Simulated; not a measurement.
# Si3BiO6, a composed functional: a self-consistent calculation at fixed positions

Program: an electronic-structure code (development build), plane waves with its own PAW datasets. The cell is a known structure type with other elements put in, at an estimated volume. It was generated, and needn't be a real material.

## Input

Lengths are in Å, energies in eV and positions fractional. Keys for the starting density, mixing and convergence are left out.

```yaml
crystal:
  lattice:
    - [3.868113, 2.714093, 0.0]
    - [3.868113, -2.714093, 0.0]
    - [1.905051, 0.0, -6.813935]
  atoms:
    - { symbol: Si, position: [0.709, 0.291, 0.5] }
    - { symbol: Si, position: [0.308, 0.196, 0.306] }
    - { symbol: Si, position: [0.804, 0.692, 0.694] }
    - { symbol: Bi, position: [0.0, 0.0, 0.0] }
    - { symbol: O, position: [0.395, 0.313, 0.451] }
    - { symbol: O, position: [0.687, 0.605, 0.549] }
    - { symbol: O, position: [0.498, 0.086, 0.124] }
    - { symbol: O, position: [0.914, 0.502, 0.876] }
    - { symbol: O, position: [0.793, 0.023, 0.684] }
    - { symbol: O, position: [0.977, 0.207, 0.316] }
kpoints:
  mp_grid: { grid: [3, 3, 2], shift: [0, 0, 0] }
magnetization:
  spin_polarized: false
scf:
  occupations: { method: fermi_dirac }
hamiltonian:
  pseudopotentials: { kind: paw }
  xc: { exchange: pbesol, correlation: pbesol, exx: { coeff: 0.19 } }
basis:
  ecutwfc: 420
```

## Result

The hybrid ran on the mesh above. Its free energy and density were then corrected to a 4×4×3 mesh, by adding the change that a PBEsol run showed between the two meshes.

- Free energy: -17521.9166 eV per cell, -1752.1917 eV per atom (its zero depends on the PAW datasets)
- Valence electrons: 63
- k-points at the start of the run: 8
- Spin: not polarised

Electrons near each atom are the smooth valence density's integral over a sphere (radii in Å: Si 1.40, Bi 1.40, O 0.95). The spheres may overlap, only waves up to 11 Å⁻¹ are summed, and the values aren't ionic charges.

| Atom | Electrons |
|---|---|
| Si 1 | 7.94 |
| Si 2 | 8.18 |
| Si 3 | 8.18 |
| Bi 4 | 12.68 |
| O 5 | 6.15 |
| O 6 | 6.15 |
| O 7 | 5.89 |
| O 8 | 5.89 |
| O 9 | 6.06 |
| O 10 | 6.06 |

Long-wave Fourier components of the smooth valence density, as its integral over the cell times exp(-iG·r), in electrons:

| h k l | d, Å | Re | Im |
|---|---|---|---|
| 0 0 1 | 6.814 | 0.80 | 0.00 |
| 0 1 0 | 4.387 | 9.82 | -11.8 |
| 1 0 0 | 4.387 | 9.82 | 11.8 |
| 0 1 1 | 3.988 | 1.96 | -1.42 |
| 1 0 1 | 3.988 | 1.96 | 1.42 |
| 1 1 0 | 3.725 | 0.77 | 0.00 |
| 1 1 1 | 3.717 | 2.16 | 0.00 |
| 0 1 -1 | 3.448 | 21.6 | 7.74 |
| 1 0 -1 | 3.448 | 21.6 | -7.74 |
| 0 0 2 | 3.407 | 9.32 | 0.00 |
| 1 1 -1 | 2.951 | 4.16 | 0.00 |
| 1 1 2 | 2.939 | 11.1 | 0.00 |
| 0 1 2 | 2.925 | 4.63 | -8.00 |
| 1 0 2 | 2.925 | 4.63 | 8.00 |

This state isn't known to be the ground state.
